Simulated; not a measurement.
# O6Br2Pb2K4, PBE: a self-consistent calculation at fixed positions

Program: an electronic-structure code (development build), plane waves with its own PAW datasets. The cell is a slab in vacuum. It was generated, and needn't be a real material.

## Input

Lengths are in Å, energies in eV and positions fractional. Keys for the starting density, mixing and convergence are left out.

```yaml
crystal:
  lattice:
    - [4.322844, 0.0, 0.0]
    - [1.278495, -16.178802, 0.0]
    - [0.0, 0.0, 21.07798608]
  atoms:
    - { symbol: O, position: [0.734554, 0.218989, 0.54892095] }
    - { symbol: O, position: [0.256589, 0.216157, 0.45418115] }
    - { symbol: O, position: [0.254875, 0.786775, 0.45093273] }
    - { symbol: O, position: [0.750499, 0.782972, 0.54972208] }
    - { symbol: Br, position: [0.745735, 0.417011, 0.44759212] }
    - { symbol: Br, position: [0.255647, 0.584032, 0.55057881] }
    - { symbol: Pb, position: [0.743413, 0.194141, 0.45179897] }
    - { symbol: Pb, position: [0.24668, 0.803971, 0.55102364] }
    - { symbol: K, position: [0.251337, 0.326143, 0.55349215] }
    - { symbol: K, position: [0.731846, 0.673398, 0.45247427] }
    - { symbol: O, position: [0.728723, 0.066898, 0.44650785] }
    - { symbol: O, position: [0.252092, 0.931657, 0.55333631] }
    - { symbol: K, position: [0.236981, 0.091879, 0.54580056] }
    - { symbol: K, position: [0.750765, 0.906725, 0.44916512] }
kpoints:
  mp_grid: { grid: [4, 2, 1], shift: [0.0, 0.0, 0.0] }
magnetization:
  spin_polarized: false
scf:
  occupations: { method: fermi_dirac }
hamiltonian:
  pseudopotentials: { kind: paw }
  xc: pbe
basis:
  ecutwfc: 420
```

## Result

- Free energy: -38930.2185 eV per cell, -2780.7299 eV per atom (its zero depends on the PAW datasets)
- Energy extrapolated to zero smearing: -38929.9385 eV per cell
- Valence electrons: 114
- k-points at the start of the run: 6
- Spin: not polarised

Electrons near each atom are the smooth valence density's integral over a sphere (radii in Å: O 0.95, Br 1.40, Pb 1.40, K 1.40). The spheres may overlap, only waves up to 11 Å⁻¹ are summed, and the values aren't ionic charges.

| Atom | Electrons |
|---|---|
| O 1 | 5.50 |
| O 2 | 5.52 |
| O 3 | 5.48 |
| O 4 | 5.52 |
| Br 5 | 5.90 |
| Br 6 | 5.92 |
| Pb 7 | 12.15 |
| Pb 8 | 12.10 |
| K 9 | 7.83 |
| K 10 | 7.84 |
| O 11 | 5.47 |
| O 12 | 5.46 |
| K 13 | 7.84 |
| K 14 | 7.84 |

Long-wave Fourier components of the smooth valence density, as its integral over the cell times exp(-iG·r), in electrons:

| h k l | d, Å | Re | Im |
|---|---|---|---|
| 0 0 1 | 21.078 | -107 | 0.33 |
| 0 1 0 | 16.179 | 19.8 | 0.16 |
| 0 1 1 | 12.834 | -22.7 | -0.38 |
| 0 1 -1 | 12.834 | -14.8 | 0.19 |
| 0 0 2 | 10.539 | 88.0 | -0.54 |
| 0 1 2 | 8.831 | 22.9 | 0.41 |
| 0 1 -2 | 8.831 | 8.67 | -0.59 |
| 0 2 0 | 8.089 | -29.3 | 0.15 |
| 0 2 1 | 7.552 | 24.0 | -0.64 |
| 0 2 -1 | 7.552 | 31.6 | 0.79 |
| 0 0 3 | 7.026 | -60.5 | 0.57 |
| 0 1 3 | 6.444 | -20.2 | -0.25 |
| 0 1 -3 | 6.444 | -2.43 | 0.93 |
| 0 2 2 | 6.417 | -16.3 | 0.53 |

This state isn't known to be the ground state.
